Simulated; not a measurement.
# Li6V4O8, PBE +U: a self-consistent calculation at fixed positions

Program: an electronic-structure code (development build), plane waves with its own PAW datasets. The cell is a known structure type with other elements put in, at an estimated volume. It was generated, and needn't be a real material.

## Input

Lengths are in Å, energies in eV and positions fractional. Keys for the starting density, mixing and convergence are left out.

```yaml
crystal:
  lattice:
    - [-1.45625163, 4.20757146, -6.40535318]
    - [5.02141831, -1.40252382, 0.0]
    - [1.45625163, 1.40252382, 6.40535318]
  atoms:
    - { symbol: Li, position: [0.25, 0.5, 0.75], spin: 0.0 }
    - { symbol: Li, position: [0.75, 0.5, 0.25], spin: 0.0 }
    - { symbol: Li, position: [0.115, 0.592, 0.247], spin: 0.0 }
    - { symbol: Li, position: [0.615, 0.592, 0.747], spin: 0.0 }
    - { symbol: Li, position: [0.385, 0.408, 0.253], spin: 0.0 }
    - { symbol: Li, position: [0.885, 0.408, 0.753], spin: 0.0 }
    - { symbol: V, position: [0.444, 0.0489, 0.7169], spin: 2.0 }
    - { symbol: V, position: [0.944, 0.0489, 0.2169], spin: 2.0 }
    - { symbol: V, position: [0.056, 0.9511, 0.7831], spin: -2.0 }
    - { symbol: V, position: [0.556, 0.9511, 0.2831], spin: -2.0 }
    - { symbol: O, position: [0.11145, 0.79, 0.45565], spin: 0.0 }
    - { symbol: O, position: [0.61145, 0.79, 0.95565], spin: 0.0 }
    - { symbol: O, position: [0.38855, 0.21, 0.04435], spin: 0.0 }
    - { symbol: O, position: [0.88855, 0.21, 0.54435], spin: 0.0 }
    - { symbol: O, position: [0.21765, 0.6917, 0.03875], spin: 0.0 }
    - { symbol: O, position: [0.71765, 0.6917, 0.53875], spin: 0.0 }
    - { symbol: O, position: [0.28235, 0.3083, 0.46125], spin: 0.0 }
    - { symbol: O, position: [0.78235, 0.3083, 0.96125], spin: 0.0 }
kpoints:
  mp_grid: { grid: [4, 4, 4], shift: [0.5, 0.5, 0.0] }
magnetization:
  spin_polarized: true
scf:
  occupations: { method: methfessel_paxton, width: 0.0479 }
hamiltonian:
  pseudopotentials: { kind: paw }
  xc: pbe
  hubbard:
    projectors: all-electron-ortho-atomic
    sites: [{ species: V, l: d, u_eff: 3.11 }]
basis:
  ecutwfc: 420
```

## Result

- Free energy: -17422.4982 eV per cell, -967.9166 eV per atom (its zero depends on the PAW datasets)
- Energy extrapolated to zero smearing: -17422.4982 eV per cell
- Valence electrons: 118
- k-points at the start of the run: 32 (the crystal's symmetry wasn't imposed)
- Spin: collinear
- Total spin moment of the cell: about 0.0 μB

Electrons near each atom are the smooth valence density's integral over a sphere (radii in Å: Li 1.40, V 1.40, O 0.95). The spheres may overlap, only waves up to 11 Å⁻¹ are summed, and the values aren't ionic charges. The spin moments are the program's own, from other spheres that don't overlap.

| Atom | Electrons | Spin moment, μB |
|---|---|---|
| Li 1 | 3.11 | 0.00 |
| Li 2 | 3.13 | 0.00 |
| Li 3 | 3.87 | 0.00 |
| Li 4 | 3.85 | 0.00 |
| Li 5 | 3.87 | 0.00 |
| Li 6 | 3.85 | 0.00 |
| V 7 | 13.11 | 1.70 |
| V 8 | 13.00 | 1.41 |
| V 9 | 13.11 | -1.70 |
| V 10 | 13.00 | -1.41 |
| O 11 | 5.79 | -0.05 |
| O 12 | 5.79 | -0.05 |
| O 13 | 5.79 | 0.05 |
| O 14 | 5.79 | 0.05 |
| O 15 | 5.79 | 0.03 |
| O 16 | 5.79 | 0.03 |
| O 17 | 5.79 | -0.03 |
| O 18 | 5.79 | -0.03 |

Long-wave Fourier components of the smooth valence density, as its integral over the cell times exp(-iG·r), in electrons:

| h k l | d, Å | Re | Im |
|---|---|---|---|
| 1 0 -1 | 6.405 | -7.56 | 0.00 |
| 1 0 0 | 5.214 | 0.00 | -0.07 |
| 0 1 0 | 4.896 | 25.5 | 0.00 |
| 0 0 1 | 4.691 | 0.00 | 0.16 |
| 1 -1 -1 | 4.388 | -21.8 | 0.00 |
| 1 -1 0 | 4.299 | 0.00 | -0.12 |
| 2 0 -1 | 3.607 | 0.00 | -0.18 |
| 0 1 -1 | 3.606 | 0.00 | -0.21 |
| 2 -1 -1 | 3.534 | 0.00 | -0.10 |
| 1 1 -1 | 3.531 | -2.93 | 0.00 |
| 0 1 1 | 3.204 | 0.00 | 0.18 |
| 2 0 -2 | 3.203 | -48.8 | 0.00 |
| 1 0 -2 | 3.118 | 0.00 | -0.03 |
| 2 -1 -2 | 3.002 | -53.5 | 0.00 |

This state isn't known to be the ground state.
